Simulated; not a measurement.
# AgMg2La, r2SCAN0: a self-consistent calculation at fixed positions

Program: an electronic-structure code (development build), plane waves with its own PAW datasets. The cell is a known structure type with other elements put in, then strained and with its atoms displaced. It was generated, and needn't be a real material.

## Input

Lengths are in Å, energies in eV and positions fractional. Keys for the starting density, mixing and convergence are left out.

```yaml
crystal:
  lattice:
    - [-0.027004, 3.609305, 3.629765]
    - [3.673933, 0.067017, 3.535744]
    - [3.731723, 3.573075, 0.009226]
  atoms:
    - { symbol: Ag, position: [0.973412, 0.057287, 0.959449] }
    - { symbol: Mg, position: [0.241742, 0.297861, 0.172052] }
    - { symbol: Mg, position: [0.824396, 0.740529, 0.665047] }
    - { symbol: La, position: [0.493152, 0.523799, 0.449319] }
kpoints:
  mp_grid: { grid: [3, 3, 3], shift: [0, 0, 0] }
magnetization:
  spin_polarized: false
scf:
  occupations: { method: fermi_dirac, width: 0.037 }
hamiltonian:
  pseudopotentials: { kind: paw }
  xc: r2scan0
basis:
  ecutwfc: 500
```

## Result

The hybrid ran on the mesh above. Its free energy and density were then corrected to a 4×5×4 mesh, by adding the change that an r2SCAN run showed between the two meshes.

- Free energy: -17720.5096 eV per cell, -4430.1274 eV per atom (its zero depends on the PAW datasets)
- Valence electrons: 50
- k-points at the start of the run: 14
- Spin: not polarised

Electrons near each atom are the smooth valence density's integral over a sphere (radii in Å: Ag 1.40, Mg 1.40, La 1.40). The spheres may overlap, only waves up to 11 Å⁻¹ are summed, and the values aren't ionic charges.

| Atom | Electrons |
|---|---|
| Ag 1 | 18.06 |
| Mg 2 | 8.96 |
| Mg 3 | 9.00 |
| La 4 | 8.24 |

Long-wave Fourier components of the smooth valence density, as its integral over the cell times exp(-iG·r), in electrons:

| h k l | d, Å | Re | Im |
|---|---|---|---|
| 1 0 0 | 4.236 | 13.0 | 1.42 |
| 1 1 1 | 4.195 | 8.36 | -0.52 |
| 0 0 1 | 4.176 | 8.67 | 1.76 |
| 0 1 0 | 4.090 | 5.42 | -4.12 |
| 0 1 1 | 3.716 | 5.66 | -6.41 |
| 1 1 0 | 3.576 | 4.57 | 1.64 |
| 1 0 1 | 3.557 | 3.51 | 3.16 |
| 1 0 -1 | 2.607 | 23.5 | -10.2 |
| 1 1 2 | 2.581 | 23.2 | 13.4 |
| 2 1 1 | 2.559 | 25.8 | 2.89 |
| 1 -1 0 | 2.558 | 24.1 | 5.04 |
| 1 2 1 | 2.547 | 26.3 | -2.24 |
| 0 1 -1 | 2.486 | 21.5 | -14.9 |
| 1 -1 -1 | 2.239 | 2.62 | 5.94 |

This state isn't known to be the ground state.
